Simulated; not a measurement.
# Cs2I6S2, r2SCANh: a self-consistent calculation at fixed positions

Program: an electronic-structure code (development build), plane waves with its own PAW datasets. The cell is a known structure type with other elements put in, then strained and with its atoms displaced. It was generated, and needn't be a real material.

## Input

Lengths are in Å, energies in eV and positions fractional. Keys for the starting density, mixing and convergence are left out.

```yaml
crystal:
  lattice:
    - [4.209859, 7.091802, -0.018594]
    - [-4.002056, 6.971827, -0.051235]
    - [0.027217, -0.033616, 6.727047]
  atoms:
    - { symbol: Cs, position: [0.347416, 0.332221, 0.260098] }
    - { symbol: Cs, position: [0.619341, 0.682295, 0.75074] }
    - { symbol: I, position: [0.119275, 0.679367, 0.755615] }
    - { symbol: I, position: [0.306318, 0.85319, 0.234344] }
    - { symbol: I, position: [0.160043, 0.137788, 0.740897] }
    - { symbol: I, position: [0.806543, 0.37027, 0.313601] }
    - { symbol: I, position: [0.649918, 0.151576, 0.734005] }
    - { symbol: I, position: [0.813215, 0.848551, 0.248508] }
    - { symbol: S, position: [0.983923, 0.019579, 0.006119] }
    - { symbol: S, position: [0.981997, 0.999357, 0.44413] }
kpoints:
  mp_grid: { grid: [2, 2, 2], shift: [0, 0, 0] }
magnetization:
  spin_polarized: false
scf:
  occupations: { method: fermi_dirac }
hamiltonian:
  pseudopotentials: { kind: paw }
  xc: r2scanh
basis:
  ecutwfc: 500
```

## Result

The hybrid ran on the mesh above. Its free energy and density were then corrected to a 3×3×3 mesh, by adding the change that an r2SCAN run showed between the two meshes.

- Free energy: -58353.9587 eV per cell, -5835.3959 eV per atom (its zero depends on the PAW datasets)
- Valence electrons: 132
- k-points at the start of the run: 8
- Spin: not polarised

Electrons near each atom are the smooth valence density's integral over a sphere (radii in Å: Cs 1.40, I 1.40, S 1.32). The spheres may overlap, only waves up to 11 Å⁻¹ are summed, and the values aren't ionic charges.

| Atom | Electrons |
|---|---|
| Cs 1 | 6.67 |
| Cs 2 | 6.68 |
| I 3 | 15.05 |
| I 4 | 15.04 |
| I 5 | 15.01 |
| I 6 | 15.05 |
| I 7 | 15.05 |
| I 8 | 15.02 |
| S 9 | 5.00 |
| S 10 | 5.06 |

Long-wave Fourier components of the smooth valence density, as its integral over the cell times exp(-iG·r), in electrons:

| h k l | d, Å | Re | Im |
|---|---|---|---|
| 1 0 0 | 7.182 | 17.2 | 3.28 |
| 1 1 0 | 7.029 | 16.8 | 1.13 |
| 0 1 0 | 7.000 | 23.4 | 2.86 |
| 0 0 1 | 6.727 | -6.18 | -0.55 |
| 1 0 1 | 4.914 | 12.1 | -4.86 |
| 1 0 -1 | 4.904 | -14.2 | -8.48 |
| 1 1 -1 | 4.885 | 12.3 | 5.09 |
| 0 1 -1 | 4.880 | -8.23 | 4.74 |
| 1 1 1 | 4.835 | -14.9 | 0.39 |
| 0 1 1 | 4.821 | 15.2 | 9.09 |
| 2 1 0 | 4.122 | -9.19 | -1.61 |
| 1 -1 0 | 4.104 | -7.08 | -9.72 |
| 1 2 0 | 4.019 | -7.33 | 0.46 |
| 2 0 0 | 3.591 | -28.1 | -8.57 |

This state isn't known to be the ground state.
